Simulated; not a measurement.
# Au2Br6Cs2, r2SCAN with spin-orbit coupling: a self-consistent calculation at fixed positions

Program: an electronic-structure code (development build), plane waves with its own PAW datasets. The cell matches entry 2206091 of the Crystallography Open Database, at 1.016 times its volume per atom.

## Input

Lengths are in Å, energies in eV and positions fractional. Keys for the starting density, mixing and convergence are left out.

```yaml
crystal:
  lattice:
    - [0.0, 7.800304, 0.0]
    - [7.800304, 0.0, 0.0]
    - [3.900152, 3.900152, -5.683901]
  atoms:
    - { symbol: Au, position: [0.0, 0.0, 0.0] }
    - { symbol: Au, position: [0.5, 0.5, 0.0] }
    - { symbol: Br, position: [0.222, 0.222, 0.0] }
    - { symbol: Br, position: [0.222, 0.778, 0.0] }
    - { symbol: Br, position: [0.778, 0.778, 0.0] }
    - { symbol: Br, position: [0.778, 0.222, 0.0] }
    - { symbol: Br, position: [0.7122, 0.7122, 0.5756] }
    - { symbol: Br, position: [0.2878, 0.2878, 0.4244] }
    - { symbol: Cs, position: [0.75, 0.25, 0.5] }
    - { symbol: Cs, position: [0.25, 0.75, 0.5] }
kpoints:
  mp_grid: { grid: [3, 3, 3], shift: [0.0, 0.0, 0.5] }
magnetization:
  noncollinear: true
  spin_orbit: true
scf:
  occupations: { method: gaussian, width: 0.0165 }
hamiltonian:
  pseudopotentials: { kind: paw_fr }
  xc: r2scan
basis:
  ecutwfc: 500
```

## Result

- Free energy: -54370.1920 eV per cell, -5437.0192 eV per atom (its zero depends on the PAW datasets)
- Energy extrapolated to zero smearing: -54370.1920 eV per cell
- Valence electrons: 98
- k-points at the start of the run: 6
- Spin: spinor wavefunctions, with every site's spin moment under 0.01 μB

Electrons near each atom are the smooth valence density's integral over a sphere (radii in Å: Au 1.40, Br 1.40, Cs 1.40). The spheres may overlap, only waves up to 11 Å⁻¹ are summed, and the values aren't ionic charges.

| Atom | Electrons |
|---|---|
| Au 1 | 17.94 |
| Au 2 | 17.84 |
| Br 3 | 6.12 |
| Br 4 | 6.12 |
| Br 5 | 6.12 |
| Br 6 | 6.12 |
| Br 7 | 6.16 |
| Br 8 | 6.16 |
| Cs 9 | 6.67 |
| Cs 10 | 6.67 |

Long-wave Fourier components of the smooth valence density, as its integral over the cell times exp(-iG·r), in electrons:

| h k l | d, Å | Re | Im |
|---|---|---|---|
| 0 1 0 | 6.432 | 1.25 | 0.00 |
| 0 1 1 | 6.432 | 1.25 | 0.00 |
| 1 0 0 | 6.432 | 1.25 | 0.00 |
| 1 0 1 | 6.432 | 1.25 | 0.00 |
| 0 0 1 | 5.684 | 32.2 | 0.00 |
| 1 1 1 | 5.516 | 31.5 | 0.00 |
| 1 -1 0 | 5.516 | 31.5 | 0.00 |
| 1 1 0 | 3.958 | 30.3 | 0.00 |
| 1 1 2 | 3.958 | 30.3 | 0.00 |
| 1 -1 1 | 3.958 | 30.3 | 0.00 |
| 1 -1 -1 | 3.958 | 30.3 | 0.00 |
| 0 2 1 | 3.900 | 29.7 | 0.00 |
| 2 0 1 | 3.900 | 29.7 | 0.00 |
| 0 1 2 | 3.408 | 7.01 | 0.00 |

This state isn't known to be the ground state.
